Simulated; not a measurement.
# K2FeScO6, r2SCAN: a self-consistent calculation at fixed positions

Program: an electronic-structure code (development build), plane waves with its own PAW datasets. The cell is a known structure type with other elements put in, at an estimated volume. It was generated, and needn't be a real material.

## Input

Lengths are in Å, energies in eV and positions fractional. Keys for the starting density, mixing and convergence are left out.

```yaml
crystal:
  lattice:
    - [0.0, 4.183837, 4.183837]
    - [4.183837, 0.0, 4.183837]
    - [4.183837, 4.183837, 0.0]
  atoms:
    - { symbol: K, position: [0.25, 0.25, 0.25] }
    - { symbol: K, position: [0.75, 0.75, 0.75] }
    - { symbol: Fe, position: [0.5, 0.5, 0.5] }
    - { symbol: Sc, position: [0.0, 0.0, 0.0] }
    - { symbol: O, position: [0.741, 0.259, 0.259] }
    - { symbol: O, position: [0.259, 0.741, 0.259] }
    - { symbol: O, position: [0.259, 0.741, 0.741] }
    - { symbol: O, position: [0.741, 0.259, 0.741] }
    - { symbol: O, position: [0.259, 0.259, 0.741] }
    - { symbol: O, position: [0.741, 0.741, 0.259] }
kpoints:
  mp_grid: { grid: [4, 4, 4], shift: [0.0, 0.0, 0.0] }
magnetization:
  spin_polarized: false
scf:
  occupations: { method: fermi_dirac }
  lower_state_search: "off"
hamiltonian:
  pseudopotentials: { kind: paw }
  xc: r2scan
basis:
  ecutwfc: 500
```

## Result

- Free energy: -13121.5929 eV per cell, -1312.1593 eV per atom (its zero depends on the PAW datasets)
- Energy extrapolated to zero smearing: -13121.3574 eV per cell
- Valence electrons: 81
- k-points at the start of the run: 8
- Spin: not polarised

Electrons near each atom are the smooth valence density's integral over a sphere (radii in Å: K 1.40, Fe 1.40, Sc 1.40, O 0.95). The spheres may overlap, only waves up to 11 Å⁻¹ are summed, and the values aren't ionic charges.

| Atom | Electrons |
|---|---|
| K 1 | 7.84 |
| K 2 | 7.84 |
| Fe 3 | 15.85 |
| Sc 4 | 9.66 |
| O 5 | 5.49 |
| O 6 | 5.49 |
| O 7 | 5.49 |
| O 8 | 5.49 |
| O 9 | 5.49 |
| O 10 | 5.49 |

Long-wave Fourier components of the smooth valence density, as its integral over the cell times exp(-iG·r), in electrons:

| h k l | d, Å | Re | Im |
|---|---|---|---|
| 0 0 1 | 4.831 | -7.03 | 0.00 |
| 0 1 0 | 4.831 | -7.03 | 0.00 |
| 1 0 0 | 4.831 | -7.03 | 0.00 |
| 1 1 1 | 4.831 | -7.03 | 0.00 |
| 0 1 1 | 4.184 | 18.3 | 0.00 |
| 1 0 1 | 4.184 | 18.3 | 0.00 |
| 1 1 0 | 4.184 | 18.3 | 0.00 |
| 0 1 -1 | 2.958 | 18.4 | 0.00 |
| 1 0 -1 | 2.958 | 18.4 | 0.00 |
| 1 1 2 | 2.958 | 18.4 | 0.00 |
| 1 2 1 | 2.958 | 18.4 | 0.00 |
| 1 -1 0 | 2.958 | 18.4 | 0.00 |
| 2 1 1 | 2.958 | 18.4 | 0.00 |
| 0 1 2 | 2.523 | -4.27 | 0.00 |

This state isn't known to be the ground state.
